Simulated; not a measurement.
# Sr6Sn4N3, PBE: a self-consistent calculation at fixed positions

Program: an electronic-structure code (development build), plane waves with its own PAW datasets. The cell is a crystal's, with a point defect. It was generated, and needn't be a real material.

## Input

Lengths are in Å, energies in eV and positions fractional. Keys for the starting density, mixing and convergence are left out.

```yaml
crystal:
  lattice:
    - [9.330452, -0.203622, 0.157676]
    - [-0.08754, 3.939062, 0.028742]
    - [-3.645572, 0.148973, 8.899225]
  atoms:
    - { symbol: Sr, position: [0.328227, 0.250874, 0.948316] }
    - { symbol: Sr, position: [0.684479, 0.751061, 0.060489] }
    - { symbol: Sr, position: [0.52153, 0.254715, 0.681513] }
    - { symbol: Sr, position: [0.493387, 0.746595, 0.336759] }
    - { symbol: Sr, position: [0.122685, 0.233853, 0.351061] }
    - { symbol: Sr, position: [0.89166, 0.758092, 0.660122] }
    - { symbol: Sn, position: [0.752195, 0.26039, 0.34998] }
    - { symbol: Sn, position: [0.249394, 0.728313, 0.651848] }
    - { symbol: Sn, position: [0.91026, 0.236566, 0.939344] }
    - { symbol: Sn, position: [0.078044, 0.755398, 0.051283] }
    - { symbol: "N", position: [0.681519, 0.256733, 0.51087] }
    - { symbol: "N", position: [0.317773, 0.739315, 0.487566] }
    - { symbol: "N", position: [0.57601, 0.233728, 0.182165] }
kpoints:
  mp_grid: { grid: [2, 5, 2], shift: [0.0, 0.5, 0.5] }
magnetization:
  spin_polarized: false
scf:
  occupations: { method: gaussian, width: 0.0773 }
  lower_state_search: "off"
hamiltonian:
  pseudopotentials: { kind: paw }
  xc: pbe
basis:
  ecutwfc: 420
```

## Result

- Free energy: -46517.8071 eV per cell, -3578.2929 eV per atom (its zero depends on the PAW datasets)
- Energy extrapolated to zero smearing: -46517.8004 eV per cell
- Valence electrons: 131
- k-points at the start of the run: 10
- Spin: not polarised

Electrons near each atom are the smooth valence density's integral over a sphere (radii in Å: Sr 1.40, Sn 1.40, N 1.02). The spheres may overlap, only waves up to 11 Å⁻¹ are summed, and the values aren't ionic charges.

| Atom | Electrons |
|---|---|
| Sr 1 | 8.10 |
| Sr 2 | 8.11 |
| Sr 3 | 8.12 |
| Sr 4 | 8.15 |
| Sr 5 | 8.08 |
| Sr 6 | 8.07 |
| Sn 7 | 13.14 |
| Sn 8 | 12.66 |
| Sn 9 | 12.63 |
| Sn 10 | 12.61 |
| N 11 | 4.86 |
| N 12 | 4.84 |
| N 13 | 4.94 |

Long-wave Fourier components of the smooth valence density, as its integral over the cell times exp(-iG·r), in electrons:

| h k l | d, Å | Re | Im |
|---|---|---|---|
| 0 0 1 | 8.959 | -0.12 | -3.29 |
| 1 0 0 | 8.690 | 2.22 | 3.56 |
| 1 0 -1 | 7.813 | 4.27 | -2.60 |
| 1 0 1 | 5.343 | 26.8 | 6.04 |
| 1 0 -2 | 4.744 | 20.2 | -4.59 |
| 2 0 -1 | 4.623 | 36.1 | 1.61 |
| 0 0 2 | 4.479 | 13.1 | -1.55 |
| 2 0 0 | 4.345 | -7.44 | -3.18 |
| 0 1 0 | 3.936 | -0.21 | -4.15 |
| 2 0 -2 | 3.906 | 6.03 | 4.28 |
| 1 -1 0 | 3.634 | -19.4 | -3.49 |
| 0 1 1 | 3.625 | -4.61 | -2.65 |
| 0 1 -1 | 3.583 | 9.39 | -0.61 |
| 1 -1 -1 | 3.581 | 6.14 | -3.64 |

This state isn't known to be the ground state.
